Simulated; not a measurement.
# N8Si4Zn4, r2SCAN: a self-consistent calculation at fixed positions

Program: an electronic-structure code (development build), plane waves with its own PAW datasets. The cell is a known structure type with other elements put in, then strained and with its atoms displaced. It was generated, and needn't be a real material.

## Input

Lengths are in Å, energies in eV and positions fractional. Keys for the starting density, mixing and convergence are left out.

```yaml
crystal:
  lattice:
    - [5.059622, -0.005857, 0.013322]
    - [-0.007188, 6.225432, 0.014182]
    - [0.012597, 0.010926, 4.80048]
  atoms:
    - { symbol: "N", position: [0.021937, 0.089619, 0.369346] }
    - { symbol: "N", position: [0.988019, 0.889611, 0.817257] }
    - { symbol: "N", position: [0.421642, 0.571122, 0.838847] }
    - { symbol: "N", position: [0.538669, 0.436576, 0.315725] }
    - { symbol: "N", position: [0.111449, 0.674663, 0.430237] }
    - { symbol: "N", position: [0.88107, 0.32146, 0.915934] }
    - { symbol: "N", position: [0.376275, 0.131672, 0.926366] }
    - { symbol: "N", position: [0.583738, 0.841259, 0.404919] }
    - { symbol: Si, position: [0.073379, 0.111581, 0.997678] }
    - { symbol: Si, position: [0.907593, 0.859984, 0.492419] }
    - { symbol: Si, position: [0.420303, 0.64354, 0.466876] }
    - { symbol: Si, position: [0.567054, 0.401352, 0.978779] }
    - { symbol: Zn, position: [0.038577, 0.626008, 0.004219] }
    - { symbol: Zn, position: [0.926563, 0.383808, 0.523498] }
    - { symbol: Zn, position: [0.400841, 0.117705, 0.483198] }
    - { symbol: Zn, position: [0.591274, 0.869979, 0.994246] }
kpoints:
  mp_grid: { grid: [4, 3, 4], shift: [0.0, 0.5, 0.5] }
magnetization:
  spin_polarized: false
scf:
  occupations: { method: fermi_dirac }
  lower_state_search: "off"
hamiltonian:
  pseudopotentials: { kind: paw }
  xc: r2scan
basis:
  ecutwfc: 500
```

## Result

- Free energy: -18945.3897 eV per cell, -1184.0869 eV per atom (its zero depends on the PAW datasets)
- Energy extrapolated to zero smearing: -18945.3897 eV per cell
- Valence electrons: 104
- k-points at the start of the run: 24
- Spin: not polarised

Electrons near each atom are the smooth valence density's integral over a sphere (radii in Å: N 1.02, Si 1.40, Zn 1.40). The spheres may overlap, only waves up to 11 Å⁻¹ are summed, and the values aren't ionic charges.

| Atom | Electrons |
|---|---|
| N 1 | 5.32 |
| N 2 | 5.43 |
| N 3 | 5.44 |
| N 4 | 5.41 |
| N 5 | 5.52 |
| N 6 | 5.36 |
| N 7 | 5.29 |
| N 8 | 5.54 |
| Si 9 | 6.43 |
| Si 10 | 7.04 |
| Si 11 | 7.29 |
| Si 12 | 6.82 |
| Zn 13 | 11.89 |
| Zn 14 | 11.77 |
| Zn 15 | 11.66 |
| Zn 16 | 11.79 |

Long-wave Fourier components of the smooth valence density, as the integral over the cell of the density times exp(-iG·r), in electrons:

| h k l | d, Å | Re | Im |
|---|---|---|---|
| 0 1 0 | 6.225 | 0.18 | 3.10 |
| 1 0 0 | 5.060 | 2.27 | -0.36 |
| 0 0 1 | 4.800 | -0.34 | 0.60 |
| 1 -1 0 | 3.931 | -11.1 | -2.23 |
| 1 1 0 | 3.922 | -14.0 | -2.60 |
| 0 1 1 | 3.810 | -0.63 | 12.8 |
| 0 1 -1 | 3.793 | -1.37 | 14.3 |
| 1 0 1 | 3.492 | -0.65 | 7.13 |
| 1 0 -1 | 3.473 | -1.02 | -0.16 |
| 0 2 0 | 3.113 | 2.13 | -0.46 |
| 1 1 1 | 3.047 | -1.43 | 9.20 |
| 1 -1 1 | 3.043 | 0.37 | 3.80 |
| 1 -1 -1 | 3.039 | 1.22 | 6.93 |
| 1 1 -1 | 3.027 | -1.55 | 7.84 |

This state isn't known to be the ground state.
